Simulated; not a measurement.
# Ru2Br6, r2SCAN: a self-consistent calculation at fixed positions

Program: an electronic-structure code (development build), plane waves with its own PAW datasets. The cell is a known structure type with other elements put in, at an estimated volume. It was generated, and needn't be a real material.

## Input

Lengths are in Å, energies in eV and positions fractional. Keys for the starting density, mixing and convergence are left out.

```yaml
crystal:
  lattice:
    - [0.0, -3.746664, 5.50206]
    - [3.056657, -2.166628, -5.50206]
    - [4.191484, 2.166628, 5.50206]
  atoms:
    - { symbol: Ru, position: [0.0, 0.0, 0.0] }
    - { symbol: Ru, position: [0.5, 0.5, 0.5] }
    - { symbol: Br, position: [0.4, 0.9, 0.75] }
    - { symbol: Br, position: [0.1, 0.25, 0.75] }
    - { symbol: Br, position: [0.75, 0.6, 0.75] }
    - { symbol: Br, position: [0.6, 0.1, 0.25] }
    - { symbol: Br, position: [0.9, 0.75, 0.25] }
    - { symbol: Br, position: [0.25, 0.4, 0.25] }
kpoints:
  mp_grid: { grid: [3, 3, 3], shift: [0.0, 0.0, 0.0] }
magnetization:
  spin_polarized: false
scf:
  occupations: { method: cold, width: 0.0471 }
  lower_state_search: "off"
hamiltonian:
  pseudopotentials: { kind: paw }
  xc: r2scan
basis:
  ecutwfc: 500
```

## Result

- Free energy: -28539.7469 eV per cell, -3567.4684 eV per atom (its zero depends on the PAW datasets)
- Energy extrapolated to zero smearing: -28539.7487 eV per cell
- Valence electrons: 74
- k-points at the start of the run: 6
- Spin: not polarised

Electrons near each atom are the smooth valence density's integral over a sphere (radii in Å: Ru 1.40, Br 1.40). The spheres may overlap, only waves up to 11 Å⁻¹ are summed, and the values aren't ionic charges.

| Atom | Electrons |
|---|---|
| Ru 1 | 14.66 |
| Ru 2 | 14.66 |
| Br 3 | 6.00 |
| Br 4 | 6.00 |
| Br 5 | 6.00 |
| Br 6 | 6.00 |
| Br 7 | 6.00 |
| Br 8 | 6.00 |

Long-wave Fourier components of the smooth valence density, as the integral over the cell of the density times exp(-iG·r), in electrons:

| h k l | d, Å | Re | Im |
|---|---|---|---|
| 0 1 -1 | 4.888 | 27.3 | 0.00 |
| 1 0 1 | 4.888 | 27.3 | 0.00 |
| 1 -1 0 | 4.888 | 27.3 | 0.00 |
| 1 -1 2 | 3.600 | 20.5 | 0.00 |
| 0 1 1 | 3.600 | 20.5 | 0.00 |
| 1 0 -1 | 3.600 | 20.5 | 0.00 |
| 1 1 0 | 3.328 | 10.9 | 0.00 |
| 1 -2 1 | 3.328 | 10.9 | 0.00 |
| 2 -1 1 | 3.328 | 10.9 | 0.00 |
| 0 0 2 | 3.073 | 1.98 | 0.00 |
| 1 1 -1 | 2.927 | -13.8 | 0.00 |
| 1 -2 2 | 2.927 | 13.8 | 0.00 |
| 1 1 1 | 2.927 | 13.8 | 0.00 |
| 1 -2 0 | 2.927 | -13.8 | 0.00 |

This state isn't known to be the ground state.
